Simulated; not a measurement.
# OSeH2, a composed functional: a self-consistent calculation at fixed positions

Program: an electronic-structure code (development build), plane waves with its own PAW datasets. The system is an isolated atom, molecule or cluster in a periodic box.

## Input

Lengths are in Å, energies in eV and positions fractional. Keys for the starting density, mixing and convergence are left out.

```yaml
crystal:
  lattice:
    - [10.551692, 0.0, 0.0]
    - [0.0, 12.159828, 0.0]
    - [0.0, 0.0, 10.962363]
  atoms:
    - { symbol: O, position: [0.526355017, 0.585427165, 0.5401508] }
    - { symbol: Se, position: [0.537993586, 0.434832254, 0.555301218] }
    - { symbol: H, position: [0.537147611, 0.599093887, 0.451507555] }
    - { symbol: H, position: [0.462006414, 0.400906113, 0.444698782] }
kpoints:
  mp_grid: { grid: [1, 1, 1], shift: [0.0, 0.0, 0.0] }
magnetization:
  spin_polarized: false
scf:
  occupations: { method: cold, width: 0.1533 }
  lower_state_search: "off"
hamiltonian:
  pseudopotentials: { kind: paw }
  xc: { exchange: b88, correlation: vwn5 }
total_charge: -1
basis:
  ecutwfc: 420
```

## Result

- Free energy: -6129.1551 eV per cell, -1532.2888 eV per atom (its zero depends on the PAW datasets)
- Energy extrapolated to zero smearing: -6129.1376 eV per cell
- Valence electrons: 25
- k-points at the start of the run: 1
- Spin: not polarised

Electrons near each atom are the smooth valence density's integral over a sphere (radii in Å: O 0.95, Se 1.40, H 0.66). The spheres may overlap, only waves up to 11 Å⁻¹ are summed, and the values aren't ionic charges.

| Atom | Electrons |
|---|---|
| O 1 | 5.80 |
| Se 2 | 15.34 |
| H 3 | 1.00 |
| H 4 | 0.70 |

Long-wave Fourier components of the smooth valence density, as its integral over the cell times exp(-iG·r), in electrons:

| h k l | d, Å | Re | Im |
|---|---|---|---|
| 0 1 0 | 12.160 | -21.3 | -2.97 |
| 0 0 1 | 10.962 | -22.4 | 6.15 |
| 1 0 0 | 10.552 | -23.0 | 4.67 |
| 0 1 1 | 8.142 | 20.8 | -2.80 |
| 0 1 -1 | 8.142 | 18.1 | 8.32 |
| 1 1 0 | 7.970 | 20.6 | -1.25 |
| 1 -1 0 | 7.970 | 19.2 | -6.93 |
| 1 0 1 | 7.602 | 19.6 | -10.2 |
| 1 0 -1 | 7.602 | 22.4 | 1.61 |
| 1 1 1 | 6.446 | -18.8 | 6.89 |
| 1 1 -1 | 6.446 | -18.9 | -4.37 |
| 1 -1 1 | 6.446 | -15.2 | 11.1 |
| 1 -1 -1 | 6.446 | -20.0 | 1.42 |
| 0 2 0 | 6.080 | 13.0 | 5.63 |

This state isn't known to be the ground state.
